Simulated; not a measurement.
# Sr4Al8, a composed functional: a self-consistent calculation at fixed positions

Program: an electronic-structure code (development build), plane waves with its own PAW datasets. The cell is a slab in vacuum. It was generated, and needn't be a real material.

## Input

Lengths are in Å, energies in eV and positions fractional. Keys for the starting density, mixing and convergence are left out.

```yaml
crystal:
  lattice:
    - [5.665611, 0.0, 0.0]
    - [2.865435, -5.079693, 0.0]
    - [0.0, 0.0, 24.61522705]
  atoms:
    - { symbol: Sr, position: [0.220271, 0.160161, 0.42109036] }
    - { symbol: Sr, position: [0.54637, 0.48885, 0.60686199] }
    - { symbol: Sr, position: [0.556246, 0.496735, 0.47058432] }
    - { symbol: Sr, position: [0.909056, 0.830278, 0.65468529] }
    - { symbol: Al, position: [0.704122, 0.681588, 0.34531471] }
    - { symbol: Al, position: [0.081238, 0.996332, 0.53398648] }
    - { symbol: Al, position: [0.171418, 0.684033, 0.36252063] }
    - { symbol: Al, position: [0.565213, 0.963266, 0.53443108] }
    - { symbol: Al, position: [0.730342, 0.178195, 0.3490784] }
    - { symbol: Al, position: [0.073638, 0.473152, 0.5386787] }
    - { symbol: Al, position: [0.895539, 0.843868, 0.43910255] }
    - { symbol: Al, position: [0.245629, 0.188786, 0.62125156] }
kpoints:
  mp_grid: { grid: [4, 4, 1], shift: [0.0, 0.0, 0.0] }
magnetization:
  spin_polarized: false
scf:
  occupations: { method: gaussian, width: 0.0119 }
  lower_state_search: "off"
hamiltonian:
  pseudopotentials: { kind: paw }
  xc: { exchange: r2scan, correlation: pbe }
efield:
  axis: 3
  dipole_correction: true
basis:
  ecutwfc: 500
```

## Result

- Free energy: -18540.8943 eV per cell, -1545.0745 eV per atom (its zero depends on the PAW datasets)
- Energy extrapolated to zero smearing: -18540.8936 eV per cell
- Valence electrons: 64
- k-points at the start of the run: 10
- Spin: not polarised

Electrons near each atom are the smooth valence density's integral over a sphere (radii in Å: Sr 1.40, Al 1.40). The spheres may overlap, only waves up to 11 Å⁻¹ are summed, and the values aren't ionic charges.

| Atom | Electrons |
|---|---|
| Sr 1 | 8.15 |
| Sr 2 | 8.13 |
| Sr 3 | 8.15 |
| Sr 4 | 8.04 |
| Al 5 | 1.82 |
| Al 6 | 2.09 |
| Al 7 | 2.06 |
| Al 8 | 2.08 |
| Al 9 | 1.85 |
| Al 10 | 2.13 |
| Al 11 | 2.16 |
| Al 12 | 2.08 |

Long-wave Fourier components of the smooth valence density, as its integral over the cell times exp(-iG·r), in electrons:

| h k l | d, Å | Re | Im |
|---|---|---|---|
| 0 0 1 | 24.615 | -50.3 | 3.58 |
| 0 0 2 | 12.308 | 20.0 | -3.27 |
| 0 0 3 | 8.205 | 5.63 | -1.67 |
| 0 0 4 | 6.154 | -13.6 | 8.18 |
| 0 1 0 | 5.080 | -4.27 | 0.81 |
| 0 1 1 | 4.975 | -0.14 | -0.12 |
| 0 1 -1 | 4.975 | 9.37 | 2.35 |
| 1 1 0 | 4.962 | 5.46 | 0.29 |
| 1 0 0 | 4.935 | -3.25 | 1.14 |
| 0 0 5 | 4.923 | 7.57 | -11.8 |
| 1 1 1 | 4.864 | -10.4 | 4.70 |
| 1 1 -1 | 4.864 | 0.65 | -0.73 |
| 1 0 1 | 4.838 | 0.59 | 1.36 |
| 1 0 -1 | 4.838 | 8.40 | -0.59 |

This state isn't known to be the ground state.
